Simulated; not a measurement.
# Be6Tl2Pb2, a composed functional: a self-consistent calculation at fixed positions

Program: an electronic-structure code (development build), plane waves with its own PAW datasets. The cell is a known structure type with other elements put in, at an estimated volume. It was generated, and needn't be a real material.

## Input

Lengths are in Å, energies in eV and positions fractional. Keys for the starting density, mixing and convergence are left out.

```yaml
crystal:
  lattice:
    - [3.5089, 0.0, 0.0]
    - [1.75445, -5.646484, 0.0]
    - [0.0, 0.0, -8.995682]
  atoms:
    - { symbol: Be, position: [0.9224, 0.1552, 0.75] }
    - { symbol: Be, position: [0.0776, 0.8448, 0.25] }
    - { symbol: Tl, position: [0.2489, 0.5022, 0.75] }
    - { symbol: Tl, position: [0.7511, 0.4978, 0.25] }
    - { symbol: Be, position: [0.6436, 0.7128, 0.9435] }
    - { symbol: Be, position: [0.3564, 0.2872, 0.4435] }
    - { symbol: Be, position: [0.3564, 0.2872, 0.0565] }
    - { symbol: Be, position: [0.6436, 0.7128, 0.5565] }
    - { symbol: Pb, position: [0.0, 0.0, 0.0] }
    - { symbol: Pb, position: [0.0, 0.0, 0.5] }
kpoints:
  mp_grid: { grid: [4, 2, 1], shift: [0, 0, 0] }
magnetization:
  spin_polarized: false
scf:
  occupations: { method: fermi_dirac, width: 0.0216 }
hamiltonian:
  pseudopotentials: { kind: paw }
  xc:
    exchange: pbe
    correlation: pbe
    exx: { coeff: 0.465, omega: 0.288 }
basis:
  ecutwfc: 420
```

## Result

The hybrid ran on the mesh above. Its free energy and density were then corrected to a 5×3×2 mesh, by adding the change that a PBE run showed between the two meshes.

- Free energy: -47274.9320 eV per cell, -4727.4932 eV per atom (its zero depends on the PAW datasets)
- Valence electrons: 66
- k-points at the start of the run: 6
- Spin: not polarised

Electrons near each atom are the smooth valence density's integral over a sphere (radii in Å: Be 1.31, Tl 1.40, Pb 1.40). The spheres may overlap, only waves up to 11 Å⁻¹ are summed, and the values aren't ionic charges.

| Atom | Electrons |
|---|---|
| Be 1 | 1.68 |
| Be 2 | 1.68 |
| Tl 3 | 11.41 |
| Tl 4 | 11.41 |
| Be 5 | 1.59 |
| Be 6 | 1.59 |
| Be 7 | 1.59 |
| Be 8 | 1.59 |
| Pb 9 | 12.45 |
| Pb 10 | 12.45 |

Long-wave Fourier components of the smooth valence density, as its integral over the cell times exp(-iG·r), in electrons:

| h k l | d, Å | Re | Im |
|---|---|---|---|
| 0 1 0 | 5.646 | 1.97 | 0.00 |
| 0 1 1 | 4.782 | 0.14 | 0.00 |
| 0 1 -1 | 4.782 | -0.14 | 0.00 |
| 0 0 2 | 4.498 | 2.63 | 0.00 |
| 0 1 2 | 3.518 | 32.3 | 0.00 |
| 0 1 -2 | 3.518 | 32.3 | 0.00 |
| 1 0 0 | 3.351 | 16.5 | 0.00 |
| 1 1 0 | 3.351 | 16.4 | 0.00 |
| 1 0 1 | 3.140 | 13.4 | 0.00 |
| 1 0 -1 | 3.140 | -13.4 | 0.00 |
| 1 1 1 | 3.140 | -13.4 | 0.00 |
| 1 1 -1 | 3.140 | 13.4 | 0.00 |
| 0 2 0 | 2.823 | 25.2 | 0.00 |
| 0 2 1 | 2.694 | 1.16 | 0.00 |

This state isn't known to be the ground state.
